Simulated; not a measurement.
# O2TmRb, r2SCAN with spin-orbit coupling: a self-consistent calculation at fixed positions

Program: an electronic-structure code (development build), plane waves with its own PAW datasets. The cell is strained, with displaced atoms. It was generated, and needn't be a real material.

## Input

Lengths are in Å, energies in eV and positions fractional. Keys for the starting density, mixing and convergence are left out.

```yaml
crystal:
  lattice:
    - [1.70424, 2.936217, -0.001494]
    - [-1.671622, 2.917385, -0.003771]
    - [-0.006592, -1.956914, 6.35533]
  atoms:
    - { symbol: O, position: [0.250439, 0.226533, 0.67479] }
    - { symbol: O, position: [0.736974, 0.78218, 0.305333] }
    - { symbol: Tm, position: [0.455132, 0.553212, 0.496287], spin: 2, spin_axis: [-0.00099, -0.29428, 0.95572] }
    - { symbol: Rb, position: [0.026261, 0.966773, 0.97283] }
kpoints:
  mp_grid: { grid: [6, 6, 3], shift: [0.5, 0.5, 0.0] }
magnetization:
  noncollinear: true
  spin_orbit: true
scf:
  occupations: { method: fermi_dirac }
hamiltonian:
  pseudopotentials: { kind: paw_fr }
  xc: r2scan
basis:
  ecutwfc: 500
```

## Result

- Free energy: -17317.0479 eV per cell, -4329.2620 eV per atom (its zero depends on the PAW datasets)
- Energy extrapolated to zero smearing: -17317.0469 eV per cell
- Valence electrons: 44
- k-points at the start of the run: 108
- Spin: spinor wavefunctions
- Total spin moment of the cell: about (0.0, -0.6, 1.9) μB

Electrons near each atom are the smooth valence density's integral over a sphere (radii in Å: O 0.95, Tm 1.40, Rb 1.40). The spheres may overlap, only waves up to 11 Å⁻¹ are summed, and the values aren't ionic charges. The spin moments are the program's own, under a smooth weight round each atom that overlaps its neighbours', so an atom can show some of a neighbour's spin and they needn't add up to the total.

| Atom | Electrons | Spin moment (x, y, z), μB |
|---|---|---|
| O 1 | 5.77 | 0.00, -0.02, 0.07 |
| O 2 | 5.70 | 0.00, -0.02, 0.06 |
| Tm 3 | 21.00 | 0.00, -0.54, 1.75 |
| Rb 4 | 7.56 | 0.00, 0.00, 0.00 |

Long-wave Fourier components of the smooth valence density, as the integral over the cell of the density times exp(-iG·r), in electrons:

| h k l | d, Å | Re | Im |
|---|---|---|---|
| 0 0 1 | 6.354 | -18.0 | 0.43 |
| 0 0 2 | 3.177 | 13.8 | 1.42 |
| 1 0 0 | 2.904 | -11.2 | -4.95 |
| 1 1 -1 | 2.893 | -8.80 | 0.54 |
| 0 1 0 | 2.876 | -8.94 | 5.75 |
| 1 0 -1 | 2.808 | 10.2 | 2.78 |
| 1 1 0 | 2.796 | 10.1 | -0.72 |
| 0 1 -1 | 2.785 | 9.30 | -4.33 |
| 1 0 1 | 2.502 | 23.9 | 4.95 |
| 1 1 -2 | 2.496 | 23.0 | -2.99 |
| 0 1 1 | 2.481 | 22.7 | -2.82 |
| 1 0 -2 | 2.327 | -4.85 | -4.86 |
| 1 1 1 | 2.319 | -6.71 | 1.23 |
| 0 1 -2 | 2.316 | -5.17 | 3.87 |

This state isn't known to be the ground state. An open f shell has many self-consistent states, and a run often ends in a higher one.
